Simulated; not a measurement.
# Hg4Se4Sb, a composed functional: a self-consistent calculation at fixed positions

Program: an electronic-structure code (development build), plane waves with its own PAW datasets. The cell is a crystal's, with a point defect. It was generated, and needn't be a real material.

## Input

Lengths are in Å, energies in eV and positions fractional. Keys for the starting density, mixing and convergence are left out.

```yaml
crystal:
  lattice:
    - [-3.144191, 6.451013, 2.933963]
    - [3.324592, -3.451683, 6.500679]
    - [2.968284, 3.129118, 0.016871]
  atoms:
    - { symbol: Hg, position: [0.999063, 0.999235, 0.003123] }
    - { symbol: Hg, position: [0.996229, 0.498533, 0.500367] }
    - { symbol: Hg, position: [0.497282, 0.74962, 0.755567] }
    - { symbol: Hg, position: [0.501078, 0.242126, 0.258477] }
    - { symbol: Se, position: [0.121791, 0.185612, 0.443714] }
    - { symbol: Se, position: [0.124443, 0.685652, 0.934795] }
    - { symbol: Se, position: [0.632068, 0.936158, 0.181287] }
    - { symbol: Se, position: [0.625271, 0.440151, 0.688396] }
    - { symbol: Sb, position: [0.74483, 0.658382, 0.046027] }
kpoints:
  mp_grid: { grid: [3, 3, 5], shift: [0.0, 0.0, 0.5] }
magnetization:
  spin_polarized: false
scf:
  occupations: { method: gaussian, width: 0.0681 }
  lower_state_search: "off"
hamiltonian:
  pseudopotentials: { kind: paw }
  xc:
    exchange: { pbe: { weight: 1.0, kappa: 1.011, mu: 0.2257 } }
    correlation: pbesol
basis:
  ecutwfc: 420
```

## Result

- Free energy: -83808.7542 eV per cell, -9312.0838 eV per atom (its zero depends on the PAW datasets)
- Energy extrapolated to zero smearing: -83808.7477 eV per cell
- Valence electrons: 159
- k-points at the start of the run: 23
- Spin: not polarised

Electrons near each atom are the smooth valence density's integral over a sphere (radii in Å: Hg 1.40, Se 1.40, Sb 1.40). The spheres may overlap, only waves up to 11 Å⁻¹ are summed, and the values aren't ionic charges.

| Atom | Electrons |
|---|---|
| Hg 1 | 18.61 |
| Hg 2 | 18.60 |
| Hg 3 | 18.68 |
| Hg 4 | 18.60 |
| Se 5 | 14.95 |
| Se 6 | 15.02 |
| Se 7 | 15.11 |
| Se 8 | 15.11 |
| Sb 9 | 13.24 |

Long-wave Fourier components of the smooth valence density, as its integral over the cell times exp(-iG·r), in electrons:

| h k l | d, Å | Re | Im |
|---|---|---|---|
| 0 1 0 | 7.872 | -6.64 | 11.6 |
| 1 0 0 | 7.146 | 0.30 | 14.4 |
| 1 -1 0 | 5.996 | 10.5 | -6.22 |
| 1 1 0 | 4.787 | -9.70 | -6.95 |
| 1 0 1 | 4.178 | 3.58 | 10.6 |
| 0 0 1 | 4.072 | 10.4 | -2.48 |
| 0 2 0 | 3.936 | -3.80 | -11.5 |
| 1 -2 0 | 3.826 | 50.1 | 43.7 |
| 1 -1 1 | 3.814 | 6.90 | -5.79 |
| 0 1 1 | 3.695 | -2.77 | 10.5 |
| 1 1 1 | 3.578 | 47.1 | 44.9 |
| 2 0 0 | 3.573 | 46.0 | -47.5 |
| 2 -1 0 | 3.566 | 5.22 | 9.21 |
| 0 1 -1 | 3.543 | 48.6 | 56.8 |

This state isn't known to be the ground state.
